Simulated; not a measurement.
# Al2LiPd, PBE: a self-consistent calculation at fixed positions

Program: an electronic-structure code (development build), plane waves with its own PAW datasets. The cell is strained, with displaced atoms. It was generated, and needn't be a real material.

## Input

Lengths are in Å, energies in eV and positions fractional. Keys for the starting density, mixing and convergence are left out.

```yaml
crystal:
  lattice:
    - [0.031828, 3.023522, 2.934597]
    - [2.967084, 0.013179, 2.953246]
    - [3.012396, 3.087483, -0.032132]
  atoms:
    - { symbol: Al, position: [0.212014, 0.275328, 0.247007] }
    - { symbol: Al, position: [0.682859, 0.79045, 0.752931] }
    - { symbol: Li, position: [0.004508, 0.960007, 0.008606] }
    - { symbol: Pd, position: [0.479973, 0.511135, 0.556741] }
kpoints:
  mp_grid: { grid: [5, 5, 5], shift: [0.0, 0.5, 0.5] }
magnetization:
  spin_polarized: false
scf:
  occupations: { method: gaussian, width: 0.1108 }
  lower_state_search: "off"
hamiltonian:
  pseudopotentials: { kind: paw }
  xc: pbe
basis:
  ecutwfc: 420
```

## Result

- Free energy: -8254.4123 eV per cell, -2063.6031 eV per atom (its zero depends on the PAW datasets)
- Energy extrapolated to zero smearing: -8254.4059 eV per cell
- Valence electrons: 27
- k-points at the start of the run: 63
- Spin: not polarised

Electrons near each atom are the smooth valence density's integral over a sphere (radii in Å: Al 1.40, Li 1.40, Pd 1.40). The spheres may overlap, only waves up to 11 Å⁻¹ are summed, and the values aren't ionic charges.

| Atom | Electrons |
|---|---|
| Al 1 | 2.35 |
| Al 2 | 2.39 |
| Li 3 | 3.32 |
| Pd 4 | 17.69 |

Long-wave Fourier components of the smooth valence density, as its integral over the cell times exp(-iG·r), in electrons:

| h k l | d, Å | Re | Im |
|---|---|---|---|
| 0 0 1 | 3.510 | -10.1 | 4.46 |
| 1 1 1 | 3.461 | -10.2 | 4.22 |
| 0 1 0 | 3.441 | -10.8 | 1.40 |
| 1 0 0 | 3.413 | -10.8 | -1.72 |
| 1 0 1 | 3.048 | 12.4 | -3.29 |
| 0 1 1 | 2.973 | 11.4 | -4.21 |
| 1 1 0 | 2.960 | 12.4 | 0.93 |
| 1 1 2 | 2.156 | 7.77 | -4.78 |
| 0 1 -1 | 2.141 | 9.00 | 2.76 |
| 2 1 1 | 2.106 | 9.06 | -1.23 |
| 1 0 -1 | 2.102 | 8.27 | 3.62 |
| 1 -1 0 | 2.102 | 8.95 | 1.02 |
| 1 2 1 | 2.093 | 8.40 | -2.18 |
| 1 0 2 | 1.851 | -3.93 | 3.39 |

This state isn't known to be the ground state.
